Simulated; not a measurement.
# BaTiO3, a composed functional: a self-consistent calculation at fixed positions

Program: an electronic-structure code (development build), plane waves with its own PAW datasets. The cell matches entry 1559964 of the Crystallography Open Database, at 1.028 times its volume per atom.

## Input

Lengths are in Å, energies in eV and positions fractional. Keys for the starting density, mixing and convergence are left out.

```yaml
crystal:
  lattice:
    - [4.02688993, 0.0, 0.0]
    - [0.0, 4.02688993, 0.0]
    - [0.0, 0.0, 4.05973693]
  atoms:
    - { symbol: Ba, position: [0.0, 0.0, 0.0] }
    - { symbol: Ti, position: [0.5, 0.5, 0.522] }
    - { symbol: O, position: [0.5, 0.5, 0.979] }
    - { symbol: O, position: [0.5, 0.0, 0.488] }
    - { symbol: O, position: [0.0, 0.5, 0.488] }
kpoints:
  mp_grid: { grid: [5, 5, 5], shift: [0.5, 0.5, 0.5] }
magnetization:
  spin_polarized: false
scf:
  occupations: { method: cold, width: 0.0657 }
  lower_state_search: "off"
hamiltonian:
  pseudopotentials: { kind: paw }
  xc: { exchange: { pbe: 0.19, slater: 0.81 }, correlation: pbe }
basis:
  ecutwfc: 420
```

## Result

- Free energy: -9863.2661 eV per cell, -1972.6532 eV per atom (its zero depends on the PAW datasets)
- Energy extrapolated to zero smearing: -9863.2661 eV per cell
- Valence electrons: 40
- k-points at the start of the run: 18
- Spin: not polarised

Electrons near each atom are the smooth valence density's integral over a sphere (radii in Å: Ba 1.40, Ti 1.40, O 0.95). The spheres may overlap, only waves up to 11 Å⁻¹ are summed, and the values aren't ionic charges.

| Atom | Electrons |
|---|---|
| Ba 1 | 7.41 |
| Ti 2 | 11.73 |
| O 3 | 5.64 |
| O 4 | 5.62 |
| O 5 | 5.62 |

Long-wave Fourier components of the smooth valence density, as its integral over the cell times exp(-iG·r), in electrons:

| h k l | d, Å | Re | Im |
|---|---|---|---|
| 0 0 1 | 4.060 | -8.46 | 1.13 |
| 0 1 0 | 4.027 | -8.49 | 0.00 |
| 1 0 0 | 4.027 | -8.49 | 0.00 |
| 0 1 1 | 2.859 | 5.62 | -1.55 |
| 0 1 -1 | 2.859 | 5.62 | 1.55 |
| 1 0 1 | 2.859 | 5.62 | -1.55 |
| 1 0 -1 | 2.859 | 5.62 | 1.55 |
| 1 1 0 | 2.847 | 5.60 | 0.00 |
| 1 -1 0 | 2.847 | 5.60 | 0.00 |
| 1 1 1 | 2.331 | 6.96 | 1.83 |
| 1 1 -1 | 2.331 | 6.96 | -1.83 |
| 1 -1 1 | 2.331 | 6.96 | 1.83 |
| 1 -1 -1 | 2.331 | 6.96 | -1.83 |
| 0 0 2 | 2.030 | 14.6 | 0.42 |

This state isn't known to be the ground state.
